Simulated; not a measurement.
# CoSe4SnCu2S, a composed functional: a self-consistent calculation at fixed positions

Program: an electronic-structure code (development build), plane waves with its own PAW datasets. The cell is a crystal's, with a point defect. It was generated, and needn't be a real material.

## Input

Lengths are in Å, energies in eV and positions fractional. Keys for the starting density, mixing and convergence are left out.

```yaml
crystal:
  lattice:
    - [-0.010728, 6.067174, -0.001379]
    - [6.078105, -0.010728, 0.003577]
    - [3.030118, 3.0296, -6.07159]
  atoms:
    - { symbol: Co, position: [0.982233, 0.046888, 0.999807] }
    - { symbol: Se, position: [0.334109, 0.381327, 0.764487] }
    - { symbol: Se, position: [0.613541, 0.112102, 0.238276] }
    - { symbol: Se, position: [0.885493, 0.91879, 0.737728] }
    - { symbol: Se, position: [0.103578, 0.654597, 0.242581] }
    - { symbol: Sn, position: [0.471983, 0.426252, 0.022259] }
    - { symbol: Cu, position: [0.765915, 0.306706, 0.458948] }
    - { symbol: Cu, position: [0.22612, 0.730831, 0.486323] }
    - { symbol: S, position: [0.509984, 0.007087, 0.97821] }
kpoints:
  mp_grid: { grid: [4, 4, 3], shift: [0.0, 0.0, 0.0] }
magnetization:
  spin_polarized: false
scf:
  occupations: { method: fermi_dirac, width: 0.0372 }
  lower_state_search: "off"
hamiltonian:
  pseudopotentials: { kind: paw }
  xc:
    exchange: { pbe: { weight: 1.0, kappa: 0.835, mu: 0.1052 } }
    correlation: { pbe: { weight: 1.0, beta: 0.0352 } }
basis:
  ecutwfc: 420
```

## Result

- Free energy: -46748.2209 eV per cell, -5194.2468 eV per atom (its zero depends on the PAW datasets)
- Energy extrapolated to zero smearing: -46748.2028 eV per cell
- Valence electrons: 139
- k-points at the start of the run: 26
- Spin: not polarised

Electrons near each atom are the smooth valence density's integral over a sphere (radii in Å: Co 1.39, Se 1.40, Sn 1.40, Cu 1.40, S 1.32). The spheres may overlap, only waves up to 11 Å⁻¹ are summed, and the values aren't ionic charges.

| Atom | Electrons |
|---|---|
| Co 1 | 16.36 |
| Se 2 | 15.01 |
| Se 3 | 15.11 |
| Se 4 | 14.80 |
| Se 5 | 14.95 |
| Sn 6 | 12.32 |
| Cu 7 | 18.16 |
| Cu 8 | 18.26 |
| S 9 | 5.21 |

Long-wave Fourier components of the smooth valence density, as its integral over the cell times exp(-iG·r), in electrons:

| h k l | d, Å | Re | Im |
|---|---|---|---|
| 0 0 1 | 6.073 | -0.53 | -6.99 |
| 0 1 0 | 5.438 | 5.53 | -8.92 |
| 0 1 1 | 5.433 | 17.3 | -9.64 |
| 1 0 1 | 5.429 | -0.28 | 2.05 |
| 1 0 0 | 5.427 | 7.82 | -2.07 |
| 1 -1 0 | 4.302 | -13.4 | 0.75 |
| 1 1 1 | 4.286 | -12.0 | 4.30 |
| 1 -1 1 | 3.512 | 35.6 | 56.5 |
| 1 -1 -1 | 3.508 | 57.5 | -42.5 |
| 1 1 0 | 3.503 | 46.4 | 46.9 |
| 1 1 2 | 3.501 | 50.2 | -38.8 |
| 0 1 -1 | 3.371 | 12.2 | -12.8 |
| 1 0 2 | 3.368 | 0.22 | 1.15 |
| 0 1 2 | 3.368 | 3.20 | -9.00 |

This state isn't known to be the ground state.
